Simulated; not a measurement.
# Cu4As4S4, PBE: a self-consistent calculation at fixed positions

Program: an electronic-structure code (development build), plane waves with its own PAW datasets. The cell is strained, with displaced atoms. It was generated, and needn't be a real material.

## Input

Lengths are in Å, energies in eV and positions fractional. Keys for the starting density, mixing and convergence are left out.

```yaml
crystal:
  lattice:
    - [11.250496, -0.024722, -0.018313]
    - [-0.008177, 3.713807, -0.004827]
    - [-0.008801, -0.007014, 5.39579]
  atoms:
    - { symbol: Cu, position: [0.173668, 0.256423, 0.06145] }
    - { symbol: Cu, position: [0.325864, 0.741098, 0.557424] }
    - { symbol: Cu, position: [0.67502, 0.248325, 0.435839] }
    - { symbol: Cu, position: [0.824503, 0.752202, 0.933608] }
    - { symbol: As, position: [0.013271, 0.248434, 0.357036] }
    - { symbol: As, position: [0.482579, 0.763946, 0.853286] }
    - { symbol: As, position: [0.516091, 0.255165, 0.149499] }
    - { symbol: As, position: [0.991033, 0.742216, 0.647338] }
    - { symbol: S, position: [0.164588, 0.751993, 0.818704] }
    - { symbol: S, position: [0.333068, 0.247142, 0.321281] }
    - { symbol: S, position: [0.664016, 0.756669, 0.680311] }
    - { symbol: S, position: [0.832862, 0.25072, 0.178926] }
kpoints:
  mp_grid: { grid: [2, 5, 4], shift: [0.0, 0.0, 0.0] }
magnetization:
  spin_polarized: false
scf:
  occupations: { method: fermi_dirac }
  lower_state_search: "off"
hamiltonian:
  pseudopotentials: { kind: paw }
  xc: pbe
basis:
  ecutwfc: 420
```

## Result

- Free energy: -49535.2872 eV per cell, -4127.9406 eV per atom (its zero depends on the PAW datasets)
- Energy extrapolated to zero smearing: -49535.2617 eV per cell
- Valence electrons: 160
- k-points at the start of the run: 22
- Spin: not polarised

Electrons near each atom are the smooth valence density's integral over a sphere (radii in Å: Cu 1.40, As 1.40, S 1.32). The spheres may overlap, only waves up to 11 Å⁻¹ are summed, and the values aren't ionic charges.

| Atom | Electrons |
|---|---|
| Cu 1 | 18.84 |
| Cu 2 | 18.88 |
| Cu 3 | 18.88 |
| Cu 4 | 18.83 |
| As 5 | 14.26 |
| As 6 | 14.22 |
| As 7 | 14.20 |
| As 8 | 14.33 |
| S 9 | 5.58 |
| S 10 | 5.53 |
| S 11 | 5.52 |
| S 12 | 5.52 |

Long-wave Fourier components of the smooth valence density, as its integral over the cell times exp(-iG·r), in electrons:

| h k l | d, Å | Re | Im |
|---|---|---|---|
| 1 0 0 | 11.250 | 0.06 | -0.37 |
| 2 0 0 | 5.625 | 1.47 | -0.76 |
| 0 0 1 | 5.396 | -0.67 | -0.06 |
| 1 0 -1 | 4.871 | 2.05 | -0.42 |
| 1 0 1 | 4.859 | 2.44 | 1.15 |
| 2 0 -1 | 3.900 | 14.5 | -0.41 |
| 2 0 1 | 3.888 | -15.2 | 0.25 |
| 3 0 0 | 3.750 | 0.62 | -1.95 |
| 0 1 0 | 3.714 | -0.72 | -0.06 |
| 1 -1 0 | 3.531 | -1.74 | 1.68 |
| 1 1 0 | 3.522 | -0.23 | 1.34 |
| 2 -1 0 | 3.106 | 46.2 | -0.09 |
| 2 1 0 | 3.093 | -44.8 | -0.03 |
| 3 0 -1 | 3.084 | -84.2 | 0.46 |

This state isn't known to be the ground state.
